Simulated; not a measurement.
# Os2Be6, a composed functional: a self-consistent calculation at fixed positions

Program: an electronic-structure code (development build), plane waves with its own PAW datasets. The cell is a known structure type with other elements put in, at an estimated volume. It was generated, and needn't be a real material.

## Input

Lengths are in Å, energies in eV and positions fractional. Keys for the starting density, mixing and convergence are left out.

```yaml
crystal:
  lattice:
    - [4.261474, 0.0, 0.0]
    - [0.0, 4.261474, 0.0]
    - [0.0, 0.0, 4.261474]
  atoms:
    - { symbol: Os, position: [0.0, 0.0, 0.0] }
    - { symbol: Os, position: [0.5, 0.5, 0.5] }
    - { symbol: Be, position: [0.25, 0.0, 0.5] }
    - { symbol: Be, position: [0.5, 0.75, 0.0] }
    - { symbol: Be, position: [0.75, 0.0, 0.5] }
    - { symbol: Be, position: [0.5, 0.25, 0.0] }
    - { symbol: Be, position: [0.0, 0.5, 0.75] }
    - { symbol: Be, position: [0.0, 0.5, 0.25] }
kpoints:
  mp_grid: { grid: [4, 4, 4], shift: [0.5, 0.5, 0.5] }
magnetization:
  spin_polarized: false
scf:
  occupations: { method: gaussian, width: 0.0844 }
  lower_state_search: "off"
hamiltonian:
  pseudopotentials: { kind: paw }
  xc: { exchange: r2scan, correlation: pbesol }
basis:
  ecutwfc: 500
```

## Result

- Free energy: -23382.1776 eV per cell, -2922.7722 eV per atom (its zero depends on the PAW datasets)
- Energy extrapolated to zero smearing: -23382.1717 eV per cell
- Valence electrons: 44
- k-points at the start of the run: 4
- Spin: not polarised

Electrons near each atom are the smooth valence density's integral over a sphere (radii in Å: Os 1.40, Be 1.31). The spheres may overlap, only waves up to 11 Å⁻¹ are summed, and the values aren't ionic charges.

| Atom | Electrons |
|---|---|
| Os 1 | 15.31 |
| Os 2 | 15.31 |
| Be 3 | 2.45 |
| Be 4 | 2.45 |
| Be 5 | 2.45 |
| Be 6 | 2.45 |
| Be 7 | 2.45 |
| Be 8 | 2.45 |

Long-wave Fourier components of the smooth valence density, as its integral over the cell times exp(-iG·r), in electrons:

| h k l | d, Å | Re | Im |
|---|---|---|---|
| 0 1 1 | 3.013 | 17.2 | 0.00 |
| 0 1 -1 | 3.013 | 17.2 | 0.00 |
| 1 0 1 | 3.013 | 17.2 | 0.00 |
| 1 0 -1 | 3.013 | 17.2 | 0.00 |
| 1 1 0 | 3.013 | 17.2 | 0.00 |
| 1 -1 0 | 3.013 | 17.2 | 0.00 |
| 0 0 2 | 2.131 | 11.6 | 0.00 |
| 0 2 0 | 2.131 | 11.6 | 0.00 |
| 2 0 0 | 2.131 | 11.6 | 0.00 |
| 1 1 2 | 1.740 | 7.48 | 0.00 |
| 1 1 -2 | 1.740 | 7.48 | 0.00 |
| 1 2 1 | 1.740 | 7.48 | 0.00 |
| 1 2 -1 | 1.740 | 7.48 | 0.00 |
| 1 -2 1 | 1.740 | 7.48 | 0.00 |

This state isn't known to be the ground state.
